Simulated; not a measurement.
# S4N4C4Ca2, a composed functional: a self-consistent calculation at fixed positions

Program: an electronic-structure code (development build), plane waves with its own PAW datasets. The cell is strained, with displaced atoms. It was generated, and needn't be a real material. It carries a charge of -2 e.

## Input

Lengths are in Å, energies in eV and positions fractional. Keys for the starting density, mixing and convergence are left out.

```yaml
crystal:
  lattice:
    - [4.881697, 3.249959, -0.009702]
    - [4.870946, -3.233864, 0.004866]
    - [0.118197, 0.018038, -7.954382]
  atoms:
    - { symbol: S, position: [0.738948, 0.854996, 0.321502] }
    - { symbol: S, position: [0.154055, 0.253937, 0.174152] }
    - { symbol: S, position: [0.261235, 0.146673, 0.663425] }
    - { symbol: S, position: [0.856284, 0.74724, 0.82632] }
    - { symbol: "N", position: [0.769078, 0.338693, 0.550852] }
    - { symbol: "N", position: [0.658787, 0.235203, 0.951986] }
    - { symbol: "N", position: [0.222328, 0.648709, 0.455352] }
    - { symbol: "N", position: [0.34009, 0.765885, 0.056111] }
    - { symbol: C, position: [0.982257, 0.26006, 0.605109] }
    - { symbol: C, position: [0.736251, 0.032316, 0.90283] }
    - { symbol: C, position: [0.035747, 0.748171, 0.389504] }
    - { symbol: C, position: [0.249718, 0.971712, 0.09601] }
    - { symbol: Ca, position: [0.585238, 0.404745, 0.251778] }
    - { symbol: Ca, position: [0.400245, 0.595052, 0.749958] }
kpoints:
  mp_grid: { grid: [4, 4, 3], shift: [0.0, 0.0, 0.0] }
magnetization:
  spin_polarized: false
scf:
  occupations: { method: fermi_dirac }
  lower_state_search: "off"
hamiltonian:
  pseudopotentials: { kind: paw }
  xc: { exchange: r2scan, correlation: pbe }
total_charge: -2
basis:
  ecutwfc: 500
```

## Result

- Free energy: -9805.6446 eV per cell, -700.4032 eV per atom (its zero depends on the PAW datasets)
- Energy extrapolated to zero smearing: -9805.5275 eV per cell
- Valence electrons: 82
- k-points at the start of the run: 26
- Spin: not polarised

Electrons near each atom are the smooth valence density's integral over a sphere (radii in Å: S 1.32, N 1.02, C 1.06, Ca 1.40). The spheres may overlap, only waves up to 11 Å⁻¹ are summed, and the values aren't ionic charges.

| Atom | Electrons |
|---|---|
| S 1 | 5.65 |
| S 2 | 5.74 |
| S 3 | 5.87 |
| S 4 | 5.72 |
| N 5 | 5.27 |
| N 6 | 5.44 |
| N 7 | 5.46 |
| N 8 | 5.46 |
| C 9 | 4.78 |
| C 10 | 4.91 |
| C 11 | 4.90 |
| C 12 | 4.95 |
| Ca 13 | 8.41 |
| Ca 14 | 8.41 |

Long-wave Fourier components of the smooth valence density, as the integral over the cell of the density times exp(-iG·r), in electrons:

| h k l | d, Å | Re | Im |
|---|---|---|---|
| 0 0 1 | 7.954 | -0.08 | -0.37 |
| 1 0 0 | 5.407 | -5.71 | -1.08 |
| 0 1 0 | 5.391 | -5.63 | -0.33 |
| 1 1 0 | 4.876 | 15.7 | 1.38 |
| 1 0 1 | 4.497 | -7.18 | 0.92 |
| 0 1 1 | 4.473 | 7.30 | 0.16 |
| 0 1 -1 | 4.453 | 8.38 | 0.71 |
| 1 0 -1 | 4.447 | -8.12 | 0.06 |
| 1 1 1 | 4.186 | 0.90 | 0.01 |
| 1 1 -1 | 4.129 | 0.19 | 0.10 |
| 0 0 2 | 3.977 | -5.36 | -0.84 |
| 1 -1 0 | 3.242 | -1.16 | 0.10 |
| 1 0 2 | 3.223 | -5.47 | 0.09 |
| 0 1 2 | 3.208 | -4.84 | -0.87 |

This state isn't known to be the ground state.
